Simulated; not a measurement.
# PbVO3, PBE: a self-consistent calculation at fixed positions

Program: an electronic-structure code (development build), plane waves with its own PAW datasets. The cell matches entry 4004042 of the Crystallography Open Database, at 1.003 times its volume per atom.

## Input

Lengths are in Å, energies in eV and positions fractional. Keys for the starting density, mixing and convergence are left out.

```yaml
crystal:
  lattice:
    - [3.807623, 0.0, 0.0]
    - [0.0, 3.807623, 0.0]
    - [0.0, 0.0, 4.681365]
  atoms:
    - { symbol: Pb, position: [0.0, 0.0, 0.0] }
    - { symbol: V, position: [0.5, 0.5, 0.5668] }
    - { symbol: O, position: [0.5, 0.5, 0.2102] }
    - { symbol: O, position: [0.5, 0.0, 0.6889] }
    - { symbol: O, position: [0.0, 0.5, 0.6889] }
kpoints:
  mp_grid: { grid: [5, 5, 4], shift: [0.0, 0.0, 0.5] }
magnetization:
  spin_polarized: false
scf:
  occupations: { method: fermi_dirac, width: 0.0106 }
  lower_state_search: "off"
hamiltonian:
  pseudopotentials: { kind: paw }
  xc: pbe
basis:
  ecutwfc: 420
```

## Result

- Free energy: -16522.8422 eV per cell, -3304.5684 eV per atom (its zero depends on the PAW datasets)
- Energy extrapolated to zero smearing: -16522.8398 eV per cell
- Valence electrons: 45
- k-points at the start of the run: 12
- Spin: not polarised

Electrons near each atom are the smooth valence density's integral over a sphere (radii in Å: Pb 1.40, V 1.40, O 0.95). The spheres may overlap, only waves up to 11 Å⁻¹ are summed, and the values aren't ionic charges.

| Atom | Electrons |
|---|---|
| Pb 1 | 11.92 |
| V 2 | 13.42 |
| O 3 | 5.68 |
| O 4 | 5.69 |
| O 5 | 5.69 |

Long-wave Fourier components of the smooth valence density, as its integral over the cell times exp(-iG·r), in electrons:

| h k l | d, Å | Re | Im |
|---|---|---|---|
| 0 0 1 | 4.681 | -1.88 | 8.97 |
| 0 1 0 | 3.808 | -5.31 | 0.00 |
| 1 0 0 | 3.808 | -5.31 | 0.00 |
| 0 1 1 | 2.954 | 13.7 | 0.96 |
| 0 1 -1 | 2.954 | 13.7 | -0.96 |
| 1 0 1 | 2.954 | 13.7 | 0.96 |
| 1 0 -1 | 2.954 | 13.7 | -0.96 |
| 1 1 0 | 2.692 | 9.99 | 0.00 |
| 1 -1 0 | 2.692 | 9.99 | 0.00 |
| 0 0 2 | 2.341 | 1.57 | -12.0 |
| 1 1 1 | 2.334 | 2.99 | -7.65 |
| 1 1 -1 | 2.334 | 2.99 | 7.65 |
| 1 -1 1 | 2.334 | 2.99 | -7.65 |
| 1 -1 -1 | 2.334 | 2.99 | 7.65 |

This state isn't known to be the ground state.
